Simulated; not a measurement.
# Rh2La3N3B2, PBE: a self-consistent calculation at fixed positions

Program: an electronic-structure code (development build), plane waves with its own PAW datasets. The cell is a known structure type with other elements put in, then strained and with its atoms displaced. It was generated, and needn't be a real material.

## Input

Lengths are in Å, energies in eV and positions fractional. Keys for the starting density, mixing and convergence are left out.

```yaml
crystal:
  lattice:
    - [0.012414, 3.770902, 0.013804]
    - [3.767973, 0.012414, -0.001787]
    - [1.895144, 1.85341, -10.396229]
  atoms:
    - { symbol: Rh, position: [0.254473, 0.76938, 0.488927] }
    - { symbol: Rh, position: [0.750385, 0.265305, 0.500581] }
    - { symbol: La, position: [0.633182, 0.655873, 0.745214] }
    - { symbol: La, position: [0.341927, 0.340664, 0.242968] }
    - { symbol: "N", position: [0.180875, 0.155694, 0.72573] }
    - { symbol: "N", position: [0.843336, 0.833093, 0.270836] }
    - { symbol: "N", position: [0.57801, 0.486791, 0.996145] }
    - { symbol: La, position: [0.972973, 0.007304, 0.012717] }
    - { symbol: B, position: [0.2618, 0.197146, 0.554576] }
    - { symbol: B, position: [0.772534, 0.782883, 0.438555] }
kpoints:
  mp_grid: { grid: [5, 5, 2], shift: [0.0, 0.5, 0.0] }
magnetization:
  spin_polarized: false
scf:
  occupations: { method: cold, width: 0.0727 }
  lower_state_search: "off"
hamiltonian:
  pseudopotentials: { kind: paw }
  xc: pbe
basis:
  ecutwfc: 420
```

## Result

- Free energy: -33026.4466 eV per cell, -3302.6447 eV per atom (its zero depends on the PAW datasets)
- Energy extrapolated to zero smearing: -33026.4465 eV per cell
- Valence electrons: 88
- k-points at the start of the run: 26
- Spin: not polarised

Electrons near each atom are the smooth valence density's integral over a sphere (radii in Å: Rh 1.40, La 1.40, N 1.02, B 1.15). The spheres may overlap, only waves up to 11 Å⁻¹ are summed, and the values aren't ionic charges.

| Atom | Electrons |
|---|---|
| Rh 1 | 17.28 |
| Rh 2 | 17.28 |
| La 3 | 8.26 |
| La 4 | 8.29 |
| N 5 | 4.74 |
| N 6 | 4.77 |
| N 7 | 4.76 |
| La 8 | 8.33 |
| B 9 | 3.83 |
| B 10 | 3.79 |

Long-wave Fourier components of the smooth valence density, as its integral over the cell times exp(-iG·r), in electrons:

| h k l | d, Å | Re | Im |
|---|---|---|---|
| 0 0 1 | 10.402 | -24.3 | -1.86 |
| 0 0 2 | 5.201 | 20.4 | -0.26 |
| 1 0 0 | 3.715 | -1.17 | 2.06 |
| 0 1 1 | 3.708 | -0.78 | -1.31 |
| 0 1 0 | 3.707 | 0.97 | -0.50 |
| 1 0 1 | 3.705 | 0.08 | 0.82 |
| 0 0 3 | 3.467 | -13.4 | -3.31 |
| 1 0 -1 | 3.323 | 1.77 | 4.11 |
| 0 1 2 | 3.312 | -2.34 | -1.43 |
| 0 1 -1 | 3.309 | -1.04 | -0.34 |
| 1 0 2 | 3.303 | 0.97 | 3.07 |
| 1 0 -2 | 2.804 | 3.28 | 2.94 |
| 0 1 3 | 2.794 | 6.06 | -0.86 |
| 0 1 -2 | 2.792 | 6.02 | -0.25 |

This state isn't known to be the ground state.
